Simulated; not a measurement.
# O4Ho4Se2, r2SCAN: a self-consistent calculation at fixed positions

Program: an electronic-structure code (development build), plane waves with its own PAW datasets. The cell is a slab in vacuum. It was generated, and needn't be a real material.

## Input

Lengths are in Å, energies in eV and positions fractional. Keys for the starting density, mixing and convergence are left out.

```yaml
crystal:
  lattice:
    - [3.753138, 0.0, 0.0]
    - [-1.97328, -3.121687, 0.0]
    - [0.0, 0.0, 22.065803]
  atoms:
    - { symbol: O, position: [0.521853, 0.212072, 0.298165] }
    - { symbol: O, position: [0.347633, 0.05134, 0.613001] }
    - { symbol: O, position: [0.2126, 0.561149, 0.224145] }
    - { symbol: O, position: [0.038915, 0.41153, 0.536822] }
    - { symbol: Ho, position: [0.557099, 0.236452, 0.194651] }
    - { symbol: Ho, position: [0.398637, 0.104276, 0.508301] }
    - { symbol: Ho, position: [0.330277, 0.645194, 0.015327] }
    - { symbol: Ho, position: [0.155573, 0.517834, 0.327873] }
    - { symbol: Se, position: [0.954224, 0.949706, 0.106122] }
    - { symbol: Se, position: [0.776614, 0.791219, 0.416284] }
kpoints:
  mp_grid: { grid: [6, 6, 1], shift: [0.0, 0.5, 0.0] }
magnetization:
  spin_polarized: false
scf:
  occupations: { method: fermi_dirac }
  lower_state_search: standard
hamiltonian:
  pseudopotentials: { kind: paw }
  xc: r2scan
basis:
  ecutwfc: 500
```

## Result

- Free energy: -58552.1348 eV per cell, -5855.2135 eV per atom (its zero depends on the PAW datasets)
- Energy extrapolated to zero smearing: -58551.3978 eV per cell
- Valence electrons: 140
- k-points at the start of the run: 18
- Spin: not polarised

Electrons near each atom are the smooth valence density's integral over a sphere (radii in Å: O 0.95, Ho 1.40, Se 1.40). The spheres may overlap, only waves up to 11 Å⁻¹ are summed, and the values aren't ionic charges.

| Atom | Electrons |
|---|---|
| O 1 | 5.78 |
| O 2 | 5.21 |
| O 3 | 5.77 |
| O 4 | 5.62 |
| Ho 5 | 19.10 |
| Ho 6 | 19.00 |
| Ho 7 | 18.88 |
| Ho 8 | 19.08 |
| Se 9 | 15.27 |
| Se 10 | 15.24 |

Long-wave Fourier components of the smooth valence density, as its integral over the cell times exp(-iG·r), in electrons:

| h k l | d, Å | Re | Im |
|---|---|---|---|
| 0 0 1 | 22.066 | -15.2 | -62.8 |
| 0 0 2 | 11.033 | 19.9 | -10.9 |
| 0 0 3 | 7.355 | -3.57 | -2.28 |
| 0 0 4 | 5.516 | 15.1 | -11.6 |
| 0 0 5 | 4.413 | 4.23 | 6.71 |
| 0 0 6 | 3.678 | 26.6 | -13.9 |
| 1 -1 0 | 3.260 | -11.1 | -3.41 |
| 1 -1 1 | 3.225 | 5.40 | 22.0 |
| 1 -1 -1 | 3.225 | 2.55 | 13.6 |
| 1 0 0 | 3.172 | -12.2 | -21.7 |
| 0 0 7 | 3.152 | -6.99 | -10.9 |
| 1 0 1 | 3.140 | 2.21 | -0.31 |
| 1 0 -1 | 3.140 | 2.45 | -1.57 |
| 1 -1 2 | 3.127 | -6.38 | 4.95 |

This state isn't known to be the ground state.
